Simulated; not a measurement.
# Li2AgAl, r2SCAN: a self-consistent calculation at fixed positions

Program: an electronic-structure code (development build), plane waves with its own PAW datasets. The cell matches entry 1509206 of the Crystallography Open Database, at 0.987 times its volume per atom.

## Input

Lengths are in Å, energies in eV and positions fractional. Keys for the starting density, mixing and convergence are left out.

```yaml
crystal:
  lattice:
    - [0.0, 3.161461, 3.161461]
    - [3.161461, 0.0, 3.161461]
    - [3.161461, 3.161461, 0.0]
  atoms:
    - { symbol: Li, position: [0.5, 0.5, 0.5] }
    - { symbol: Ag, position: [0.75, 0.75, 0.75] }
    - { symbol: Al, position: [0.0, 0.0, 0.0] }
    - { symbol: Li, position: [0.25, 0.25, 0.25] }
kpoints:
  mp_grid: { grid: [5, 5, 5], shift: [0.0, 0.0, 0.0] }
magnetization:
  spin_polarized: false
scf:
  occupations: { method: fermi_dirac, width: 0.0442 }
  lower_state_search: "off"
hamiltonian:
  pseudopotentials: { kind: paw }
  xc: r2scan
basis:
  ecutwfc: 500
```

## Result

- Free energy: -8555.5020 eV per cell, -2138.8755 eV per atom (its zero depends on the PAW datasets)
- Energy extrapolated to zero smearing: -8555.4929 eV per cell
- Valence electrons: 28
- k-points at the start of the run: 10
- Spin: not polarised

Electrons near each atom are the smooth valence density's integral over a sphere (radii in Å: Li 1.40, Ag 1.40, Al 1.40). The spheres may overlap, only waves up to 11 Å⁻¹ are summed, and the values aren't ionic charges.

| Atom | Electrons |
|---|---|
| Li 1 | 2.78 |
| Ag 2 | 18.18 |
| Al 3 | 1.99 |
| Li 4 | 2.77 |

Long-wave Fourier components of the smooth valence density, as the integral over the cell of the density times exp(-iG·r), in electrons:

| h k l | d, Å | Re | Im |
|---|---|---|---|
| 0 0 1 | 3.651 | -1.13 | 12.2 |
| 0 1 0 | 3.651 | -1.13 | 12.2 |
| 1 0 0 | 3.651 | -1.13 | 12.2 |
| 1 1 1 | 3.651 | -1.13 | -12.2 |
| 0 1 1 | 3.162 | -12.5 | 0.00 |
| 1 0 1 | 3.162 | -12.5 | 0.00 |
| 1 1 0 | 3.162 | -12.5 | 0.00 |
| 0 1 -1 | 2.236 | 12.6 | 0.00 |
| 1 0 -1 | 2.236 | 12.6 | 0.00 |
| 1 1 2 | 2.236 | 12.6 | 0.00 |
| 1 -1 0 | 2.236 | 12.6 | 0.00 |
| 1 2 1 | 2.236 | 12.6 | 0.00 |
| 2 1 1 | 2.236 | 12.6 | 0.00 |
| 0 1 2 | 1.906 | -1.61 | -6.29 |

This state isn't known to be the ground state.
